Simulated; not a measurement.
# Ni2N2Li2ZnAgF3, PBEsol: a self-consistent calculation at fixed positions

Program: an electronic-structure code (development build), plane waves with its own PAW datasets. The cell is a stack of two films. It was generated, and needn't be a real material.

## Input

Lengths are in Å, energies in eV and positions fractional. Keys for the starting density, mixing and convergence are left out.

```yaml
crystal:
  lattice:
    - [3.920532, -0.003653, -0.015103]
    - [0.003549, -3.813877, -0.005068]
    - [-0.043839, 0.015141, 11.32281]
  atoms:
    - { symbol: Ni, position: [0.683411, 0.263977, 0.183577], spin: 2.0 }
    - { symbol: Ni, position: [0.172994, 0.269527, 0.459986], spin: 2.0 }
    - { symbol: "N", position: [0.685885, 0.749527, 0.182124] }
    - { symbol: "N", position: [0.19234, 0.770151, 0.45456] }
    - { symbol: Li, position: [0.214723, 0.772719, 0.085819] }
    - { symbol: Li, position: [0.675434, 0.764754, 0.366576] }
    - { symbol: Zn, position: [0.322532, 0.8891, 0.673665] }
    - { symbol: Ag, position: [0.825264, 0.413401, 0.864101] }
    - { symbol: F, position: [0.845117, 0.905601, 0.674431] }
    - { symbol: F, position: [0.292741, 0.895479, 0.856495] }
    - { symbol: F, position: [0.321841, 0.403435, 0.673985] }
kpoints:
  mp_grid: { grid: [5, 5, 2], shift: [0.5, 0.5, 0.5] }
magnetization:
  spin_polarized: true
scf:
  occupations: { method: fermi_dirac, width: 0.1164 }
hamiltonian:
  pseudopotentials: { kind: paw }
  xc: pbesol
basis:
  ecutwfc: 420
```

## Result

- Free energy: -25974.4751 eV per cell, -2361.3159 eV per atom (its zero depends on the PAW datasets)
- Energy extrapolated to zero smearing: -25974.3569 eV per cell
- Valence electrons: 104
- k-points at the start of the run: 25
- Spin: collinear
- Total spin moment of the cell: about 0.0 μB

Electrons near each atom are the smooth valence density's integral over a sphere (radii in Å: Ni 1.38, N 1.02, Li 1.40, Zn 1.40, Ag 1.40, F 0.96). The spheres may overlap, only waves up to 11 Å⁻¹ are summed, and the values aren't ionic charges. The spin moments are the program's own, from other spheres that don't overlap.

| Atom | Electrons | Spin moment, μB |
|---|---|---|
| Ni 1 | 17.68 | 0.01 |
| Ni 2 | 17.59 | 0.00 |
| N 3 | 4.65 | 0.00 |
| N 4 | 4.60 | 0.00 |
| Li 5 | 2.56 | 0.00 |
| Li 6 | 2.87 | 0.00 |
| Zn 7 | 11.97 | 0.00 |
| Ag 8 | 17.66 | 0.00 |
| F 9 | 6.71 | 0.00 |
| F 10 | 6.62 | 0.00 |
| F 11 | 6.72 | 0.00 |

Long-wave Fourier components of the smooth valence density, as its integral over the cell times exp(-iG·r), in electrons:

| h k l | d, Å | Re | Im |
|---|---|---|---|
| 0 0 1 | 11.322 | -7.39 | 12.0 |
| 0 0 2 | 5.661 | -12.5 | -1.38 |
| 1 0 0 | 3.920 | 1.92 | -1.37 |
| 0 1 0 | 3.814 | -2.59 | -15.5 |
| 0 0 3 | 3.774 | -26.0 | -3.00 |
| 1 0 -1 | 3.713 | -19.5 | 23.0 |
| 1 0 1 | 3.696 | 9.01 | 34.9 |
| 0 1 -1 | 3.617 | 4.88 | -0.87 |
| 0 1 1 | 3.611 | -19.7 | 3.22 |
| 1 0 -2 | 3.235 | 9.64 | -35.9 |
| 1 0 2 | 3.212 | 16.3 | -5.99 |
| 0 1 -2 | 3.167 | -8.27 | 7.38 |
| 0 1 2 | 3.159 | 1.27 | -16.4 |
| 0 0 4 | 2.831 | -18.9 | 40.4 |

This state isn't known to be the ground state.
